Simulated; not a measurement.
# Cu2Ga2Se4, PBE: a self-consistent calculation at fixed positions

Program: an electronic-structure code (development build), plane waves with its own PAW datasets. The cell is strained, with displaced atoms. It was generated, and needn't be a real material.

## Input

Lengths are in Å, energies in eV and positions fractional. Keys for the starting density, mixing and convergence are left out.

```yaml
crystal:
  lattice:
    - [-0.078647, 5.692612, 0.061537]
    - [5.661391, -0.078647, -0.106693]
    - [2.896051, 2.746607, -5.662793]
  atoms:
    - { symbol: Cu, position: [0.953931, 0.986514, 0.034541], spin: 1, spin_axis: [-0.49124, -0.53828, 0.6848] }
    - { symbol: Cu, position: [0.729973, 0.293655, 0.4465], spin: 1, spin_axis: [0.57364, 0.09882, -0.81312] }
    - { symbol: Ga, position: [0.501055, 0.524959, 0.971596] }
    - { symbol: Ga, position: [0.252266, 0.743024, 0.534216] }
    - { symbol: Se, position: [0.415693, 0.405593, 0.715252] }
    - { symbol: Se, position: [0.609075, 0.086005, 0.293553] }
    - { symbol: Se, position: [0.881501, 0.808077, 0.776549] }
    - { symbol: Se, position: [0.15094, 0.594647, 0.273918] }
kpoints:
  mp_grid: { grid: [4, 4, 3], shift: [0.5, 0.5, 0.5] }
magnetization:
  noncollinear: true
  spin_orbit: false
scf:
  occupations: { method: gaussian, width: 0.0123 }
hamiltonian:
  pseudopotentials: { kind: paw }
  xc: pbe
total_charge: 1
basis:
  ecutwfc: 420
```

## Result

- Free energy: -42702.0306 eV per cell, -5337.7538 eV per atom (its zero depends on the PAW datasets)
- Energy extrapolated to zero smearing: -42702.0304 eV per cell
- Valence electrons: 127
- k-points at the start of the run: 24
- Spin: spinor wavefunctions
- Total spin moment of the cell: about (0.0, -0.5, -0.1) μB

Electrons near each atom are the smooth valence density's integral over a sphere (radii in Å: Cu 1.40, Ga 1.40, Se 1.40). The spheres may overlap, only waves up to 11 Å⁻¹ are summed, and the values aren't ionic charges. The spin moments are the program's own, under a smooth weight round each atom that overlaps its neighbours', so an atom can show some of a neighbour's spin and they needn't add up to the total.

| Atom | Electrons | Spin moment (x, y, z), μB |
|---|---|---|
| Cu 1 | 18.18 | 0.01, -0.11, -0.02 |
| Cu 2 | 18.64 | 0.01, -0.09, -0.01 |
| Ga 3 | 12.14 | 0.00, -0.01, 0.00 |
| Ga 4 | 12.39 | 0.00, -0.01, 0.00 |
| Se 5 | 15.16 | 0.00, -0.04, -0.01 |
| Se 6 | 15.27 | 0.00, -0.05, -0.01 |
| Se 7 | 15.18 | 0.00, -0.04, -0.01 |
| Se 8 | 14.96 | 0.00, -0.05, -0.01 |

Long-wave Fourier components of the smooth valence density, as its integral over the cell times exp(-iG·r), in electrons:

| h k l | d, Å | Re | Im |
|---|---|---|---|
| 0 0 1 | 5.636 | -6.01 | -4.91 |
| 0 1 1 | 5.133 | 0.34 | 1.81 |
| 1 0 0 | 5.122 | -1.37 | 10.8 |
| 1 0 1 | 5.038 | 17.1 | -2.07 |
| 0 1 0 | 4.983 | -5.07 | 3.55 |
| 1 -1 0 | 4.067 | 0.44 | -1.10 |
| 1 1 1 | 3.958 | 0.69 | 1.10 |
| 1 -1 -1 | 3.365 | 40.6 | -37.0 |
| 1 1 2 | 3.257 | 40.9 | -40.3 |
| 1 -1 1 | 3.235 | 59.0 | 51.1 |
| 1 1 0 | 3.222 | 43.8 | 44.8 |
| 0 1 2 | 3.185 | 14.6 | -9.87 |
| 1 0 -1 | 3.166 | 7.99 | 4.76 |
| 1 0 2 | 3.106 | -12.2 | 1.48 |

This state isn't known to be the ground state.
